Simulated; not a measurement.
# Fe2N4C2, PBE: a self-consistent calculation at fixed positions

Program: an electronic-structure code (development build), plane waves with its own PAW datasets. The cell is strained, with displaced atoms. It was generated, and needn't be a real material.

## Input

Lengths are in Å, energies in eV and positions fractional. Keys for the starting density, mixing and convergence are left out.

```yaml
crystal:
  lattice:
    - [1.569884, 2.811683, -0.056503]
    - [-1.580143, 2.817606, -0.034826]
    - [-0.06234, -0.151638, 9.099081]
  atoms:
    - { symbol: Fe, position: [0.98814, 0.996648, 0.49913] }
    - { symbol: Fe, position: [0.996334, 0.002378, 0.000214] }
    - { symbol: "N", position: [0.668393, 0.668392, 0.379121] }
    - { symbol: "N", position: [0.333597, 0.321511, 0.885757] }
    - { symbol: "N", position: [0.664639, 0.656336, 0.119166] }
    - { symbol: "N", position: [0.314991, 0.347027, 0.623659] }
    - { symbol: C, position: [0.674234, 0.679972, 0.248813] }
    - { symbol: C, position: [0.328883, 0.342901, 0.747326] }
kpoints:
  mp_grid: { grid: [7, 6, 2], shift: [0.0, 0.0, 0.0] }
magnetization:
  spin_polarized: false
scf:
  occupations: { method: fermi_dirac }
  lower_state_search: "off"
hamiltonian:
  pseudopotentials: { kind: paw }
  xc: pbe
basis:
  ecutwfc: 420
```

## Result

- Free energy: -10994.7073 eV per cell, -1374.3384 eV per atom (its zero depends on the PAW datasets)
- Energy extrapolated to zero smearing: -10994.5627 eV per cell
- Valence electrons: 60
- k-points at the start of the run: 44
- Spin: not polarised

Electrons near each atom are the smooth valence density's integral over a sphere (radii in Å: Fe 1.40, N 1.02, C 1.06). The spheres may overlap, only waves up to 11 Å⁻¹ are summed, and the values aren't ionic charges.

| Atom | Electrons |
|---|---|
| Fe 1 | 15.67 |
| Fe 2 | 15.78 |
| N 3 | 5.43 |
| N 4 | 5.29 |
| N 5 | 5.46 |
| N 6 | 5.57 |
| C 7 | 5.56 |
| C 8 | 5.52 |

Long-wave Fourier components of the smooth valence density, as the integral over the cell of the density times exp(-iG·r), in electrons:

| h k l | d, Å | Re | Im |
|---|---|---|---|
| 0 0 1 | 9.095 | 0.20 | -0.16 |
| 0 0 2 | 4.547 | 22.4 | -0.03 |
| 0 0 3 | 3.032 | 0.63 | -0.17 |
| 1 1 0 | 2.813 | 13.2 | 1.06 |
| 0 1 0 | 2.753 | 13.3 | 0.16 |
| 1 0 0 | 2.744 | 13.8 | 0.92 |
| 1 1 -1 | 2.713 | 10.7 | -1.01 |
| 1 1 1 | 2.663 | -10.3 | -1.17 |
| 1 0 -1 | 2.647 | -11.0 | -0.62 |
| 0 1 -1 | 2.638 | -10.2 | -0.48 |
| 0 1 1 | 2.632 | 10.4 | -0.90 |
| 1 0 1 | 2.607 | 10.1 | -0.34 |
| 1 1 -2 | 2.429 | 21.3 | 1.12 |
| 1 0 -2 | 2.379 | 21.0 | 0.95 |

This state isn't known to be the ground state. Spin polarisation was switched off, and a magnetic state may lie much lower.
